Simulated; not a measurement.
# Y6Cu2Ga7, r2SCAN: a self-consistent calculation at fixed positions

Program: an electronic-structure code (development build), plane waves with its own PAW datasets. The cell is a known structure type with other elements put in, at an estimated volume. It was generated, and needn't be a real material.

## Input

Lengths are in Å, energies in eV and positions fractional. Keys for the starting density, mixing and convergence are left out.

```yaml
crystal:
  lattice:
    - [0.0, 4.315843, 0.0]
    - [6.740905, -2.157922, 0.0]
    - [0.812086, 0.0, -11.674877]
  atoms:
    - { symbol: "Y", position: [0.63732, 0.27464, 0.99687] }
    - { symbol: "Y", position: [0.36268, 0.72536, 0.00313] }
    - { symbol: "Y", position: [0.46213, 0.92426, 0.70062] }
    - { symbol: "Y", position: [0.53787, 0.07574, 0.29938] }
    - { symbol: "Y", position: [0.19481, 0.38962, 0.70687] }
    - { symbol: "Y", position: [0.80519, 0.61038, 0.29313] }
    - { symbol: Cu, position: [0.83052, 0.66104, 0.61118] }
    - { symbol: Cu, position: [0.16948, 0.33896, 0.38882] }
    - { symbol: Ga, position: [0.81799, 0.63598, 0.82444] }
    - { symbol: Ga, position: [0.18201, 0.36402, 0.17556] }
    - { symbol: Ga, position: [0.01039, 0.02078, 0.88194] }
    - { symbol: Ga, position: [0.98961, 0.97922, 0.11806] }
    - { symbol: Ga, position: [0.65953, 0.31906, 0.51844] }
    - { symbol: Ga, position: [0.34047, 0.68094, 0.48156] }
    - { symbol: Ga, position: [0.0, 0.0, 0.5] }
kpoints:
  mp_grid: { grid: [5, 3, 2], shift: [0.0, 0.0, 0.0] }
magnetization:
  spin_polarized: false
scf:
  occupations: { method: gaussian, width: 0.1627 }
  lower_state_search: "off"
hamiltonian:
  pseudopotentials: { kind: paw }
  xc: r2scan
basis:
  ecutwfc: 500
```

## Result

- Free energy: -62962.1976 eV per cell, -4197.4798 eV per atom (its zero depends on the PAW datasets)
- Energy extrapolated to zero smearing: -62962.1255 eV per cell
- Valence electrons: 195
- k-points at the start of the run: 16
- Spin: not polarised

Electrons near each atom are the smooth valence density's integral over a sphere (radii in Å: Y 1.40, Cu 1.40, Ga 1.40). The spheres may overlap, only waves up to 11 Å⁻¹ are summed, and the values aren't ionic charges.

| Atom | Electrons |
|---|---|
| Y 1 | 8.77 |
| Y 2 | 8.77 |
| Y 3 | 8.81 |
| Y 4 | 8.81 |
| Y 5 | 8.78 |
| Y 6 | 8.78 |
| Cu 7 | 18.71 |
| Cu 8 | 18.71 |
| Ga 9 | 12.19 |
| Ga 10 | 12.19 |
| Ga 11 | 12.09 |
| Ga 12 | 12.09 |
| Ga 13 | 12.06 |
| Ga 14 | 12.06 |
| Ga 15 | 11.97 |

Long-wave Fourier components of the smooth valence density, as its integral over the cell times exp(-iG·r), in electrons:

| h k l | d, Å | Re | Im |
|---|---|---|---|
| 0 0 1 | 11.675 | -27.4 | 0.00 |
| 0 1 0 | 6.725 | -9.73 | 0.00 |
| 0 1 1 | 6.010 | -8.35 | 0.00 |
| 0 0 2 | 5.837 | 16.8 | 0.00 |
| 0 1 -1 | 5.660 | 45.6 | 0.00 |
| 0 1 2 | 4.568 | 18.8 | 0.00 |
| 0 1 -2 | 4.264 | -6.57 | 0.00 |
| 1 0 0 | 4.109 | 26.9 | 0.00 |
| 1 -1 0 | 4.109 | 26.9 | 0.00 |
| 1 0 1 | 3.902 | -19.2 | 0.00 |
| 1 -1 -1 | 3.902 | -19.2 | 0.00 |
| 0 0 3 | 3.892 | -12.7 | 0.00 |
| 1 0 -1 | 3.851 | 23.0 | 0.00 |
| 1 -1 1 | 3.851 | 23.0 | 0.00 |

This state isn't known to be the ground state.
